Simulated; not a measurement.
# BeK4As2, PBE: a self-consistent calculation at fixed positions

Program: an electronic-structure code (development build), plane waves with its own PAW datasets. The cell matches entry 8104384 of the Crystallography Open Database, at 0.997 times its volume per atom.

## Input

Lengths are in Å, energies in eV and positions fractional. Keys for the starting density, mixing and convergence are left out.

```yaml
crystal:
  lattice:
    - [2.837614, 4.914892, 0.0]
    - [-2.837614, 4.914892, 0.0]
    - [0.0, -3.276591, 8.591717]
  atoms:
    - { symbol: Be, position: [0.0, 0.0, 0.0] }
    - { symbol: K, position: [0.37615, 0.37615, 0.12845] }
    - { symbol: K, position: [0.62385, 0.62385, 0.87155] }
    - { symbol: As, position: [0.07985, 0.07985, 0.23955] }
    - { symbol: As, position: [0.92015, 0.92015, 0.76045] }
    - { symbol: K, position: [0.20833, 0.20833, 0.62499] }
    - { symbol: K, position: [0.79167, 0.79167, 0.37501] }
kpoints:
  mp_grid: { grid: [4, 4, 2], shift: [0.5, 0.5, 0.0] }
magnetization:
  spin_polarized: false
scf:
  occupations: { method: fermi_dirac }
  lower_state_search: "off"
hamiltonian:
  pseudopotentials: { kind: paw }
  xc: pbe
basis:
  ecutwfc: 420
```

## Result

- Free energy: -15959.1006 eV per cell, -2279.8715 eV per atom (its zero depends on the PAW datasets)
- Energy extrapolated to zero smearing: -15959.1001 eV per cell
- Valence electrons: 68
- k-points at the start of the run: 12
- Spin: not polarised

Electrons near each atom are the smooth valence density's integral over a sphere (radii in Å: Be 1.31, K 1.40, As 1.40). The spheres may overlap, only waves up to 11 Å⁻¹ are summed, and the values aren't ionic charges.

| Atom | Electrons |
|---|---|
| Be 1 | 2.11 |
| K 2 | 7.84 |
| K 3 | 7.84 |
| As 4 | 14.10 |
| As 5 | 14.10 |
| K 6 | 7.84 |
| K 7 | 7.84 |

Long-wave Fourier components of the smooth valence density, as its integral over the cell times exp(-iG·r), in electrons:

| h k l | d, Å | Re | Im |
|---|---|---|---|
| 0 0 1 | 8.592 | 3.39 | 0.00 |
| 1 1 -1 | 4.828 | 17.7 | 0.00 |
| 0 1 0 | 4.828 | 17.7 | 0.00 |
| 1 0 0 | 4.828 | 17.7 | 0.00 |
| 1 0 -1 | 4.592 | 3.38 | 0.00 |
| 1 1 0 | 4.592 | 3.38 | 0.00 |
| 0 1 -1 | 4.592 | 3.38 | 0.00 |
| 0 0 2 | 4.296 | -24.2 | 0.00 |
| 1 0 1 | 3.908 | -15.2 | 0.00 |
| 1 1 -2 | 3.908 | -15.2 | 0.00 |
| 0 1 1 | 3.908 | -15.2 | 0.00 |
| 0 1 -2 | 3.557 | 2.33 | 0.00 |
| 1 0 -2 | 3.557 | 2.33 | 0.00 |
| 1 1 1 | 3.557 | 2.33 | 0.00 |

This state isn't known to be the ground state.
